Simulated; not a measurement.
# Cr4Ge8, PBE: a self-consistent calculation at fixed positions

Program: an electronic-structure code (development build), plane waves with its own PAW datasets. The cell is a known structure type with other elements put in, then strained and with its atoms displaced. It was generated, and needn't be a real material.

## Input

Lengths are in Å, energies in eV and positions fractional. Keys for the starting density, mixing and convergence are left out.

```yaml
crystal:
  lattice:
    - [0.002031, 4.782649, -0.007163]
    - [-0.019901, -2.403487, 8.110923]
    - [4.153806, 2.393094, -0.013272]
  atoms:
    - { symbol: Cr, position: [0.878578, 0.76432, 0.026757] }
    - { symbol: Cr, position: [0.166539, 0.255783, 0.987807] }
    - { symbol: Cr, position: [0.372082, 0.742658, 0.456819] }
    - { symbol: Cr, position: [0.056193, 0.236098, 0.516177] }
    - { symbol: Ge, position: [0.591769, 0.142107, 0.011463] }
    - { symbol: Ge, position: [0.432852, 0.853764, 0.015899] }
    - { symbol: Ge, position: [0.629814, 0.324332, 0.538746] }
    - { symbol: Ge, position: [0.780994, 0.659804, 0.569575] }
    - { symbol: Ge, position: [0.813367, 0.99896, 0.307791] }
    - { symbol: Ge, position: [0.245689, 0.991363, 0.644681] }
    - { symbol: Ge, position: [0.398294, 0.48829, 0.193299] }
    - { symbol: Ge, position: [0.121396, 0.474333, 0.790685] }
kpoints:
  mp_grid: { grid: [5, 3, 4], shift: [0.5, 0.0, 0.5] }
magnetization:
  spin_polarized: false
scf:
  occupations: { method: fermi_dirac }
  lower_state_search: "off"
hamiltonian:
  pseudopotentials: { kind: paw }
  xc: pbe
basis:
  ecutwfc: 420
```

## Result

- Free energy: -47865.6097 eV per cell, -3988.8008 eV per atom (its zero depends on the PAW datasets)
- Energy extrapolated to zero smearing: -47865.4822 eV per cell
- Valence electrons: 168
- k-points at the start of the run: 30
- Spin: not polarised

Electrons near each atom are the smooth valence density's integral over a sphere (radii in Å: Cr 1.40, Ge 1.40). The spheres may overlap, only waves up to 11 Å⁻¹ are summed, and the values aren't ionic charges.

| Atom | Electrons |
|---|---|
| Cr 1 | 14.17 |
| Cr 2 | 14.41 |
| Cr 3 | 14.36 |
| Cr 4 | 14.28 |
| Ge 5 | 13.43 |
| Ge 6 | 13.47 |
| Ge 7 | 13.45 |
| Ge 8 | 13.23 |
| Ge 9 | 13.67 |
| Ge 10 | 13.40 |
| Ge 11 | 13.38 |
| Ge 12 | 13.40 |

Long-wave Fourier components of the smooth valence density, as its integral over the cell times exp(-iG·r), in electrons:

| h k l | d, Å | Re | Im |
|---|---|---|---|
| 0 1 0 | 8.107 | 4.69 | -2.73 |
| 0 0 1 | 4.153 | -2.54 | 1.34 |
| 0 2 0 | 4.054 | -16.9 | 5.14 |
| 1 -1 1 | 4.022 | 17.5 | -6.16 |
| 1 -1 0 | 4.014 | 5.52 | 14.4 |
| 1 0 0 | 4.014 | -4.91 | -8.40 |
| 1 0 1 | 4.012 | 6.90 | 7.48 |
| 0 1 -1 | 3.703 | 0.57 | 6.81 |
| 0 1 1 | 3.689 | 12.3 | -6.22 |
| 1 -2 1 | 3.297 | 2.25 | -5.78 |
| 1 -2 0 | 3.289 | -18.5 | -3.53 |
| 1 1 0 | 3.288 | -9.29 | -2.07 |
| 1 1 1 | 3.282 | -6.32 | 4.97 |
| 0 2 -1 | 2.908 | 0.87 | 7.43 |

This state isn't known to be the ground state.
